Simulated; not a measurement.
# WPb3, PBE with spin-orbit coupling: a self-consistent calculation at fixed positions

Program: an electronic-structure code (development build), plane waves with its own PAW datasets. The cell is a known structure type with other elements put in, then strained and with its atoms displaced. It was generated, and needn't be a real material.

## Input

Lengths are in Å, energies in eV and positions fractional. Keys for the starting density, mixing and convergence are left out.

```yaml
crystal:
  lattice:
    - [4.572001, -0.139261, -0.077316]
    - [-0.139261, 4.90487, 0.038053]
    - [-0.077316, 0.038053, 4.674991]
  atoms:
    - { symbol: W, position: [0.053228, 0.091339, 0.897828] }
    - { symbol: Pb, position: [0.971029, 0.54904, 0.518602] }
    - { symbol: Pb, position: [0.441003, 0.970678, 0.487976] }
    - { symbol: Pb, position: [0.555363, 0.478493, 0.013411] }
kpoints:
  mp_grid: { grid: [4, 4, 4], shift: [0.5, 0.5, 0.5] }
magnetization:
  noncollinear: true
  spin_orbit: true
scf:
  occupations: { method: methfessel_paxton, width: 0.015 }
hamiltonian:
  pseudopotentials: { kind: paw_fr }
  xc: pbe
basis:
  ecutwfc: 420
```

## Result

- Free energy: -46239.8227 eV per cell, -11559.9557 eV per atom (its zero depends on the PAW datasets)
- Energy extrapolated to zero smearing: -46239.8227 eV per cell
- Valence electrons: 56
- k-points at the start of the run: 32
- Spin: spinor wavefunctions, with every site's spin moment under 0.01 μB

Electrons near each atom are the smooth valence density's integral over a sphere (radii in Å: W 1.40, Pb 1.40). The spheres may overlap, only waves up to 11 Å⁻¹ are summed, and the values aren't ionic charges.

| Atom | Electrons |
|---|---|
| W 1 | 12.14 |
| Pb 2 | 12.17 |
| Pb 3 | 12.16 |
| Pb 4 | 12.12 |

Long-wave Fourier components of the smooth valence density, as its integral over the cell times exp(-iG·r), in electrons:

| h k l | d, Å | Re | Im |
|---|---|---|---|
| 0 1 0 | 4.898 | -1.29 | -2.10 |
| 0 0 1 | 4.673 | -2.05 | 5.87 |
| 1 0 0 | 4.564 | 0.57 | -1.78 |
| 1 -1 0 | 3.441 | -0.21 | -7.55 |
| 0 1 1 | 3.405 | -0.63 | -5.50 |
| 0 1 -1 | 3.357 | -5.58 | -12.0 |
| 1 0 -1 | 3.320 | -3.57 | -4.68 |
| 1 1 0 | 3.246 | -2.26 | -11.3 |
| 1 0 1 | 3.213 | -0.59 | 8.70 |
| 1 -1 -1 | 2.818 | 25.3 | -0.64 |
| 1 -1 1 | 2.726 | 22.5 | 5.61 |
| 1 1 -1 | 2.683 | 19.0 | -4.22 |
| 1 1 1 | 2.649 | 23.8 | -1.28 |
| 0 2 0 | 2.449 | 18.1 | -4.81 |

A later search on this cell and these settings reached a state 17 meV per atom lower, so the state above isn't the ground state.
